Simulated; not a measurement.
# Gd5Se6, a composed functional: a self-consistent calculation at fixed positions

Program: an electronic-structure code (development build), plane waves with its own PAW datasets. The system is an isolated atom, molecule or cluster in a periodic box.

## Input

Lengths are in Å, energies in eV and positions fractional. Keys for the starting density, mixing and convergence are left out.

```yaml
crystal:
  lattice:
    - [18.26092, 0.0, 0.0]
    - [0.0, 18.26092, 0.0]
    - [0.0, 0.0, 18.26092]
  atoms:
    - { symbol: Gd, position: [0.5, 0.5, 0.5] }
    - { symbol: Se, position: [0.389109697, 0.564022552, 0.582225142] }
    - { symbol: Se, position: [0.5, 0.628045103, 0.417774858] }
    - { symbol: Se, position: [0.5, 0.371954897, 0.582225142] }
    - { symbol: Se, position: [0.610890303, 0.564022552, 0.582225142] }
    - { symbol: Se, position: [0.389109697, 0.435977448, 0.417774858] }
    - { symbol: Gd, position: [0.610890303, 0.692067655, 0.5] }
    - { symbol: Gd, position: [0.389109697, 0.692067655, 0.5] }
    - { symbol: Gd, position: [0.610890303, 0.307932345, 0.5] }
    - { symbol: Gd, position: [0.278219394, 0.5, 0.5] }
    - { symbol: Se, position: [0.610890303, 0.435977448, 0.417774858] }
kpoints:
  mp_grid: { grid: [1, 1, 1], shift: [0.0, 0.0, 0.0] }
magnetization:
  spin_polarized: false
scf:
  occupations: { method: fermi_dirac }
  lower_state_search: "off"
hamiltonian:
  pseudopotentials: { kind: paw }
  xc: { exchange: { pbe: 0.74, rpw86: 0.26 }, correlation: pbesol }
basis:
  ecutwfc: 420
```

## Result

- Free energy: -79683.1297 eV per cell, -7243.9209 eV per atom (its zero depends on the PAW datasets)
- Energy extrapolated to zero smearing: -79681.3356 eV per cell
- Valence electrons: 186
- k-points at the start of the run: 1
- Spin: not polarised

Electrons near each atom are the smooth valence density's integral over a sphere (radii in Å: Gd 1.40, Se 1.40). The spheres may overlap, only waves up to 11 Å⁻¹ are summed, and the values aren't ionic charges.

| Atom | Electrons |
|---|---|
| Gd 1 | 15.91 |
| Se 2 | 15.08 |
| Se 3 | 15.08 |
| Se 4 | 14.95 |
| Se 5 | 14.94 |
| Se 6 | 14.94 |
| Gd 7 | 15.85 |
| Gd 8 | 15.85 |
| Gd 9 | 15.85 |
| Gd 10 | 15.85 |
| Se 11 | 14.95 |

Long-wave Fourier components of the smooth valence density, as its integral over the cell times exp(-iG·r), in electrons:

| h k l | d, Å | Re | Im |
|---|---|---|---|
| 0 0 1 | 18.261 | -170 | 0.00 |
| 0 1 0 | 18.261 | -135 | 16.3 |
| 1 0 0 | 18.261 | -142 | -6.07 |
| 0 1 1 | 12.912 | 121 | -16.0 |
| 0 1 -1 | 12.912 | 123 | -16.0 |
| 1 0 1 | 12.912 | 129 | 5.94 |
| 1 0 -1 | 12.912 | 129 | 5.99 |
| 1 1 0 | 12.912 | 111 | 0.48 |
| 1 -1 0 | 12.912 | 91.0 | 25.0 |
| 1 1 1 | 10.543 | -103 | -0.52 |
| 1 1 -1 | 10.543 | -99.1 | -0.45 |
| 1 -1 1 | 10.543 | -79.1 | -24.5 |
| 1 -1 -1 | 10.543 | -83.0 | -24.6 |
| 0 0 2 | 9.130 | 129 | 0.00 |

This state isn't known to be the ground state.
